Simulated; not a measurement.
# Mo2Cl10, PBE: a self-consistent calculation at fixed positions

Program: an electronic-structure code (development build), plane waves with its own PAW datasets. The cell is strained, with displaced atoms. It was generated, and needn't be a real material.

## Input

Lengths are in Å, energies in eV and positions fractional. Keys for the starting density, mixing and convergence are left out.

```yaml
crystal:
  lattice:
    - [3.947954, -0.943382, 5.31118]
    - [-2.999888, 8.530699, -0.094068]
    - [-2.903922, -0.929723, 5.286054]
  atoms:
    - { symbol: Mo, position: [0.718027, 0.736523, 0.88248] }
    - { symbol: Mo, position: [0.296644, 0.303461, 0.123654] }
    - { symbol: Cl, position: [0.296099, 0.541141, 0.253252] }
    - { symbol: Cl, position: [0.664735, 0.459739, 0.776723] }
    - { symbol: Cl, position: [0.860328, 0.640879, 0.122069] }
    - { symbol: Cl, position: [0.124323, 0.367411, 0.88132] }
    - { symbol: Cl, position: [0.524004, 0.762009, 0.68774] }
    - { symbol: Cl, position: [0.500242, 0.25736, 0.313913] }
    - { symbol: Cl, position: [0.094872, 0.839903, 0.558932] }
    - { symbol: Cl, position: [0.924855, 0.168898, 0.404675] }
    - { symbol: Cl, position: [0.643001, 0.943618, 0.109025] }
    - { symbol: Cl, position: [0.330204, 0.066086, 0.932716] }
kpoints:
  mp_grid: { grid: [3, 2, 4], shift: [0.0, 0.5, 0.0] }
magnetization:
  spin_polarized: false
scf:
  occupations: { method: fermi_dirac }
  lower_state_search: "off"
hamiltonian:
  pseudopotentials: { kind: paw }
  xc: pbe
basis:
  ecutwfc: 420
```

## Result

- Free energy: -20715.7018 eV per cell, -1726.3085 eV per atom (its zero depends on the PAW datasets)
- Energy extrapolated to zero smearing: -20715.5085 eV per cell
- Valence electrons: 98
- k-points at the start of the run: 12
- Spin: not polarised

Electrons near each atom are the smooth valence density's integral over a sphere (radii in Å: Mo 1.40, Cl 1.28). The spheres may overlap, only waves up to 11 Å⁻¹ are summed, and the values aren't ionic charges.

| Atom | Electrons |
|---|---|
| Mo 1 | 12.64 |
| Mo 2 | 12.75 |
| Cl 3 | 6.26 |
| Cl 4 | 6.25 |
| Cl 5 | 6.18 |
| Cl 6 | 6.18 |
| Cl 7 | 6.26 |
| Cl 8 | 6.20 |
| Cl 9 | 6.17 |
| Cl 10 | 6.24 |
| Cl 11 | 6.13 |
| Cl 12 | 6.13 |

Long-wave Fourier components of the smooth valence density, as the integral over the cell of the density times exp(-iG·r), in electrons:

| h k l | d, Å | Re | Im |
|---|---|---|---|
| 0 1 0 | 8.380 | -7.35 | 0.29 |
| 1 -1 0 | 5.760 | 24.4 | 1.80 |
| 1 0 0 | 5.597 | -10.1 | -0.28 |
| 0 0 1 | 5.427 | 20.7 | -2.80 |
| 1 0 1 | 5.287 | -20.6 | 0.73 |
| 0 1 1 | 4.972 | -23.6 | 0.48 |
| 1 -1 1 | 4.895 | 17.6 | 1.34 |
| 0 1 -1 | 4.228 | 11.5 | -1.10 |
| 1 -2 0 | 4.195 | -7.37 | -0.72 |
| 0 2 0 | 4.190 | -17.5 | 5.50 |
| 1 1 1 | 4.142 | -10.1 | 0.11 |
| 1 1 0 | 4.010 | -21.0 | 2.37 |
| 0 2 1 | 3.641 | -5.39 | 0.62 |
| 1 -2 1 | 3.624 | 10.7 | 2.17 |

This state isn't known to be the ground state.
